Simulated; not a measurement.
# Al4IrEuSi2, r2SCAN: a self-consistent calculation at fixed positions

Program: an electronic-structure code (development build), plane waves with its own PAW datasets. The cell is a crystal's, with a point defect. It was generated, and needn't be a real material.

## Input

Lengths are in Å, energies in eV and positions fractional. Keys for the starting density, mixing and convergence are left out.

```yaml
crystal:
  lattice:
    - [4.337561, 0.091406, 0.032005]
    - [0.091406, 4.116186, 0.097732]
    - [0.063103, 0.192691, 8.519821]
  atoms:
    - { symbol: Al, position: [0.970679, 0.958412, 0.502849] }
    - { symbol: Ir, position: [0.998252, 0.987209, 0.993983] }
    - { symbol: Al, position: [0.003988, 0.50571, 0.167222] }
    - { symbol: Eu, position: [0.508552, 0.003393, 0.175033] }
    - { symbol: Al, position: [0.010911, 0.519731, 0.83127] }
    - { symbol: Al, position: [0.488866, 0.996885, 0.839917] }
    - { symbol: Si, position: [0.502326, 0.500616, 0.352932] }
    - { symbol: Si, position: [0.51754, 0.497521, 0.635946] }
kpoints:
  mp_grid: { grid: [4, 5, 2], shift: [0.5, 0.0, 0.5] }
magnetization:
  spin_polarized: false
scf:
  occupations: { method: fermi_dirac }
hamiltonian:
  pseudopotentials: { kind: paw }
  xc: r2scan
basis:
  ecutwfc: 500
```

## Result

- Free energy: -24161.1558 eV per cell, -3020.1445 eV per atom (its zero depends on the PAW datasets)
- Energy extrapolated to zero smearing: -24161.0704 eV per cell
- Valence electrons: 54
- k-points at the start of the run: 20
- Spin: not polarised

Electrons near each atom are the smooth valence density's integral over a sphere (radii in Å: Al 1.40, Ir 1.40, Eu 1.40, Si 1.40). The spheres may overlap, only waves up to 11 Å⁻¹ are summed, and the values aren't ionic charges.

| Atom | Electrons |
|---|---|
| Al 1 | 1.63 |
| Ir 2 | 16.48 |
| Al 3 | 2.37 |
| Eu 4 | 15.22 |
| Al 5 | 2.23 |
| Al 6 | 2.23 |
| Si 7 | 3.55 |
| Si 8 | 3.23 |

Long-wave Fourier components of the smooth valence density, as the integral over the cell of the density times exp(-iG·r), in electrons:

| h k l | d, Å | Re | Im |
|---|---|---|---|
| 0 0 1 | 8.512 | 19.9 | -11.4 |
| 1 0 0 | 4.334 | -1.10 | 1.11 |
| 0 0 2 | 4.256 | 4.08 | -7.92 |
| 0 1 0 | 4.110 | 20.8 | 1.30 |
| 1 0 1 | 3.883 | 9.47 | 10.1 |
| 1 0 -1 | 3.842 | 8.33 | -10.1 |
| 0 1 1 | 3.770 | 17.8 | -8.03 |
| 0 1 -1 | 3.636 | 18.0 | 9.36 |
| 1 0 2 | 3.057 | 17.1 | 7.97 |
| 1 1 0 | 3.048 | 1.54 | 1.84 |
| 0 1 2 | 3.027 | 5.28 | -5.56 |
| 1 0 -2 | 3.017 | 15.7 | -8.11 |
| 1 -1 0 | 2.921 | 1.47 | -0.63 |
| 1 1 1 | 2.910 | 3.83 | 9.40 |

This state isn't known to be the ground state. Spin polarisation was switched off, and a magnetic state may lie much lower.
